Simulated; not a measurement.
# Se6, r2SCAN: a self-consistent calculation at fixed positions

Program: an electronic-structure code (development build), plane waves with its own PAW datasets. The cell is strained, with displaced atoms. It was generated, and needn't be a real material.

## Input

Lengths are in Å, energies in eV and positions fractional. Keys for the starting density, mixing and convergence are left out.

```yaml
crystal:
  lattice:
    - [6.567105, 3.791269, -0.000276]
    - [-2.188808, 3.790876, 0.000134]
    - [-0.000233, 4.2e-05, 4.966605]
  atoms:
    - { symbol: Se, position: [0.09402, 0.871933, 0.318213] }
    - { symbol: Se, position: [0.568712, 0.358791, 0.339991] }
    - { symbol: Se, position: [0.005679, 0.253786, 0.692601] }
    - { symbol: Se, position: [0.477401, 0.735394, 0.604676] }
    - { symbol: Se, position: [0.383266, 0.414544, 0.007162] }
    - { symbol: Se, position: [0.89271, 0.94062, 0.006494] }
kpoints:
  mp_grid: { grid: [3, 4, 4], shift: [0.0, 0.5, 0.0] }
magnetization:
  spin_polarized: false
scf:
  occupations: { method: cold, width: 0.2679 }
  lower_state_search: "off"
hamiltonian:
  pseudopotentials: { kind: paw }
  xc: r2scan
basis:
  ecutwfc: 500
```

## Result

- Free energy: -32867.6336 eV per cell, -5477.9389 eV per atom (its zero depends on the PAW datasets)
- Energy extrapolated to zero smearing: -32867.6336 eV per cell
- Valence electrons: 96
- k-points at the start of the run: 24
- Spin: not polarised

Electrons near each atom are the smooth valence density's integral over a sphere (radii in Å: Se 1.40). The spheres may overlap, only waves up to 11 Å⁻¹ are summed, and the values aren't ionic charges.

| Atom | Electrons |
|---|---|
| Se 1 | 15.03 |
| Se 2 | 15.26 |
| Se 3 | 15.00 |
| Se 4 | 15.06 |
| Se 5 | 15.07 |
| Se 6 | 15.22 |

Long-wave Fourier components of the smooth valence density, as its integral over the cell times exp(-iG·r), in electrons:

| h k l | d, Å | Re | Im |
|---|---|---|---|
| 1 0 0 | 7.583 | -0.43 | -5.39 |
| 0 0 1 | 4.967 | -1.33 | -3.92 |
| 0 1 0 | 4.377 | 0.23 | -2.67 |
| 1 0 -1 | 4.155 | 8.28 | -3.28 |
| 1 0 1 | 4.155 | 7.22 | 5.41 |
| 2 0 0 | 3.792 | 40.5 | 6.14 |
| 1 -1 0 | 3.791 | 28.5 | 6.58 |
| 1 1 0 | 3.791 | 34.8 | 6.07 |
| 0 1 1 | 3.284 | 5.96 | -7.35 |
| 0 1 -1 | 3.284 | -1.27 | -3.37 |
| 2 0 -1 | 3.014 | 2.16 | 21.0 |
| 1 -1 -1 | 3.014 | 54.4 | 8.02 |
| 2 0 1 | 3.014 | -30.3 | 34.5 |
| 1 1 1 | 3.014 | 20.8 | 10.9 |

This state isn't known to be the ground state.
